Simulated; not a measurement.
# VF3K, HSE06: a self-consistent calculation at fixed positions

Program: an electronic-structure code (development build), plane waves with its own PAW datasets. The cell matches entry 4344527 of the Crystallography Open Database, at 1.031 times its volume per atom.

## Input

Lengths are in Å, energies in eV and positions fractional. Keys for the starting density, mixing and convergence are left out.

```yaml
crystal:
  lattice:
    - [4.17365973, 0.0, 0.0]
    - [0.0, 4.17365973, 0.0]
    - [0.0, 0.0, 4.17365973]
  atoms:
    - { symbol: V, position: [0.5, 0.5, 0.5], spin: 2.0 }
    - { symbol: F, position: [0.5, 0.5, 0.0], spin: 0.0 }
    - { symbol: F, position: [0.0, 0.5, 0.5], spin: 0.0 }
    - { symbol: F, position: [0.5, 0.0, 0.5], spin: 0.0 }
    - { symbol: K, position: [0.0, 0.0, 0.0], spin: 0.0 }
kpoints:
  mp_grid: { grid: [4, 4, 4], shift: [0, 0, 0] }
magnetization:
  spin_polarized: true
scf:
  occupations: { method: fermi_dirac }
hamiltonian:
  pseudopotentials: { kind: paw }
  xc: hse06
basis:
  ecutwfc: 420
```

## Result

- Free energy: -6880.9797 eV per cell, -1376.1959 eV per atom (its zero depends on the PAW datasets)
- Energy extrapolated to zero smearing: -6880.9797 eV per cell
- Valence electrons: 43
- k-points at the start of the run: 10
- Spin: collinear
- Total spin moment of the cell: about 3.0 μB

Electrons near each atom are the smooth valence density's integral over a sphere (radii in Å: V 1.40, F 0.96, K 1.40). The spheres may overlap, only waves up to 11 Å⁻¹ are summed, and the values aren't ionic charges. The spin moments are the program's own, from other spheres that don't overlap.

| Atom | Electrons | Spin moment, μB |
|---|---|---|
| V 1 | 12.23 | 2.29 |
| F 2 | 6.77 | 0.03 |
| F 3 | 6.77 | 0.03 |
| F 4 | 6.77 | 0.03 |
| K 5 | 7.82 | 0.00 |

Long-wave Fourier components of the smooth valence density, as its integral over the cell times exp(-iG·r), in electrons:

| h k l | d, Å | Re | Im |
|---|---|---|---|
| 0 0 1 | 4.174 | -9.89 | 0.00 |
| 0 1 0 | 4.174 | -9.89 | 0.00 |
| 1 0 0 | 4.174 | -9.89 | 0.00 |
| 0 1 1 | 2.951 | 7.76 | 0.00 |
| 0 1 -1 | 2.951 | 7.76 | 0.00 |
| 1 0 1 | 2.951 | 7.76 | 0.00 |
| 1 0 -1 | 2.951 | 7.76 | 0.00 |
| 1 1 0 | 2.951 | 7.76 | 0.00 |
| 1 -1 0 | 2.951 | 7.76 | 0.00 |
| 1 1 1 | 2.410 | 11.3 | 0.00 |
| 1 1 -1 | 2.410 | 11.3 | 0.00 |
| 1 -1 1 | 2.410 | 11.3 | 0.00 |
| 1 -1 -1 | 2.410 | 11.3 | 0.00 |
| 0 0 2 | 2.087 | 21.9 | 0.00 |

This state isn't known to be the ground state. A hybrid can settle in a wrong state on a partly filled d or f shell, so these values are doubtful.
